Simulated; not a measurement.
# Pt4Tb2, PBE: a self-consistent calculation at fixed positions

Program: an electronic-structure code (development build), plane waves with its own PAW datasets. The cell is a known structure type with other elements put in, then strained and with its atoms displaced. It was generated, and needn't be a real material.

## Input

Lengths are in Å, energies in eV and positions fractional. Keys for the starting density, mixing and convergence are left out.

```yaml
crystal:
  lattice:
    - [-0.071723, 3.736029, 3.692494]
    - [3.349522, 0.100179, 3.520591]
    - [3.590542, 3.805147, -0.140841]
  atoms:
    - { symbol: Pt, position: [0.619998, 0.627171, 0.62404] }
    - { symbol: Pt, position: [0.130316, 0.63251, 0.616282] }
    - { symbol: Pt, position: [0.61902, 0.628576, 0.128576] }
    - { symbol: Pt, position: [0.632105, 0.117225, 0.625476] }
    - { symbol: Tb, position: [0.001184, 0.996328, 0.997008] }
    - { symbol: Tb, position: [0.250706, 0.251669, 0.249914] }
kpoints:
  mp_grid: { grid: [4, 5, 4], shift: [0.0, 0.0, 0.5] }
magnetization:
  spin_polarized: false
scf:
  occupations: { method: fermi_dirac }
  lower_state_search: "off"
hamiltonian:
  pseudopotentials: { kind: paw }
  xc: pbe
basis:
  ecutwfc: 420
```

## Result

- Free energy: -69973.2559 eV per cell, -11662.2093 eV per atom (its zero depends on the PAW datasets)
- Energy extrapolated to zero smearing: -69972.4929 eV per cell
- Valence electrons: 110
- k-points at the start of the run: 40
- Spin: not polarised

Electrons near each atom are the smooth valence density's integral over a sphere (radii in Å: Pt 1.40, Tb 1.40). The spheres may overlap, only waves up to 11 Å⁻¹ are summed, and the values aren't ionic charges.

| Atom | Electrons |
|---|---|
| Pt 1 | 17.59 |
| Pt 2 | 17.52 |
| Pt 3 | 17.44 |
| Pt 4 | 17.68 |
| Tb 5 | 17.17 |
| Tb 6 | 17.18 |

Long-wave Fourier components of the smooth valence density, as the integral over the cell of the density times exp(-iG·r), in electrons:

| h k l | d, Å | Re | Im |
|---|---|---|---|
| 0 0 1 | 4.370 | -5.94 | 4.63 |
| 1 0 0 | 4.257 | -5.71 | 4.40 |
| 1 1 1 | 4.140 | -5.35 | -3.98 |
| 0 1 0 | 3.989 | -3.79 | 6.47 |
| 1 0 1 | 3.717 | -0.61 | 0.21 |
| 1 1 0 | 3.666 | 1.39 | 0.38 |
| 0 1 1 | 3.493 | -0.02 | 0.66 |
| 1 0 -1 | 2.647 | 20.9 | -0.21 |
| 2 1 1 | 2.625 | 20.7 | 0.00 |
| 1 1 2 | 2.608 | 20.6 | 0.66 |
| 0 1 -1 | 2.595 | 20.4 | -1.68 |
| 1 -1 0 | 2.487 | 19.6 | 1.39 |
| 1 2 1 | 2.425 | 19.1 | -1.08 |
| 1 0 2 | 2.269 | 20.6 | 19.8 |

This state isn't known to be the ground state. Spin polarisation was switched off, and a magnetic state may lie much lower.
